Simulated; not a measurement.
# O6PtK2H6, r2SCAN: a self-consistent calculation at fixed positions

Program: an electronic-structure code (development build), plane waves with its own PAW datasets. The cell is a known structure type with other elements put in, at an estimated volume. It was generated, and needn't be a real material.

## Input

Lengths are in Å, energies in eV and positions fractional. Keys for the starting density, mixing and convergence are left out.

```yaml
crystal:
  lattice:
    - [3.118522, 5.401434, 0.0]
    - [-3.118522, 5.401434, 0.0]
    - [0.0, 0.0, 5.086116]
  atoms:
    - { symbol: O, position: [0.296, 0.727, 0.256] }
    - { symbol: O, position: [0.977, 0.296, 0.256] }
    - { symbol: O, position: [0.727, 0.977, 0.256] }
    - { symbol: O, position: [0.704, 0.273, 0.744] }
    - { symbol: O, position: [0.023, 0.704, 0.744] }
    - { symbol: O, position: [0.273, 0.023, 0.744] }
    - { symbol: Pt, position: [0.0, 0.0, 0.0] }
    - { symbol: K, position: [0.3333, 0.3334, 0.0] }
    - { symbol: K, position: [0.6667, 0.6666, 0.0] }
    - { symbol: H, position: [0.346, 0.803, 0.404] }
    - { symbol: H, position: [0.851, 0.346, 0.404] }
    - { symbol: H, position: [0.803, 0.851, 0.404] }
    - { symbol: H, position: [0.654, 0.197, 0.596] }
    - { symbol: H, position: [0.149, 0.654, 0.596] }
    - { symbol: H, position: [0.197, 0.149, 0.596] }
kpoints:
  mp_grid: { grid: [4, 4, 4], shift: [0.0, 0.0, 0.5] }
magnetization:
  spin_polarized: false
scf:
  occupations: { method: fermi_dirac, width: 0.1231 }
  lower_state_search: "off"
hamiltonian:
  pseudopotentials: { kind: paw }
  xc: r2scan
basis:
  ecutwfc: 500
```

## Result

- Free energy: -19128.5871 eV per cell, -1275.2391 eV per atom (its zero depends on the PAW datasets)
- Energy extrapolated to zero smearing: -19128.5866 eV per cell
- Valence electrons: 78
- k-points at the start of the run: 32
- Spin: not polarised

Electrons near each atom are the smooth valence density's integral over a sphere (radii in Å: O 0.95, Pt 1.40, K 1.40, H 0.66). The spheres may overlap, only waves up to 11 Å⁻¹ are summed, and the values aren't ionic charges.

| Atom | Electrons |
|---|---|
| O 1 | 5.74 |
| O 2 | 5.74 |
| O 3 | 5.74 |
| O 4 | 5.74 |
| O 5 | 5.74 |
| O 6 | 5.74 |
| Pt 7 | 16.59 |
| K 8 | 7.95 |
| K 9 | 7.95 |
| H 10 | 0.93 |
| H 11 | 0.93 |
| H 12 | 0.93 |
| H 13 | 0.93 |
| H 14 | 0.93 |
| H 15 | 0.93 |

Long-wave Fourier components of the smooth valence density, as the integral over the cell of the density times exp(-iG·r), in electrons:

| h k l | d, Å | Re | Im |
|---|---|---|---|
| 0 1 0 | 5.401 | 14.6 | 0.00 |
| 1 0 0 | 5.401 | 14.6 | 0.00 |
| 1 1 0 | 5.401 | 14.6 | 0.00 |
| 0 0 1 | 5.086 | 24.0 | 0.00 |
| 0 1 1 | 3.703 | 8.19 | 0.00 |
| 0 1 -1 | 3.703 | 3.42 | 0.00 |
| 1 0 1 | 3.703 | 8.19 | 0.00 |
| 1 0 -1 | 3.703 | 3.43 | 0.00 |
| 1 1 1 | 3.703 | 3.43 | 0.00 |
| 1 1 -1 | 3.703 | 8.20 | 0.00 |
| 1 -1 0 | 3.119 | 8.14 | 0.00 |
| 1 2 0 | 3.119 | 8.14 | 0.00 |
| 2 1 0 | 3.119 | 8.14 | 0.00 |
| 0 2 0 | 2.701 | -3.22 | 0.00 |

This state isn't known to be the ground state.
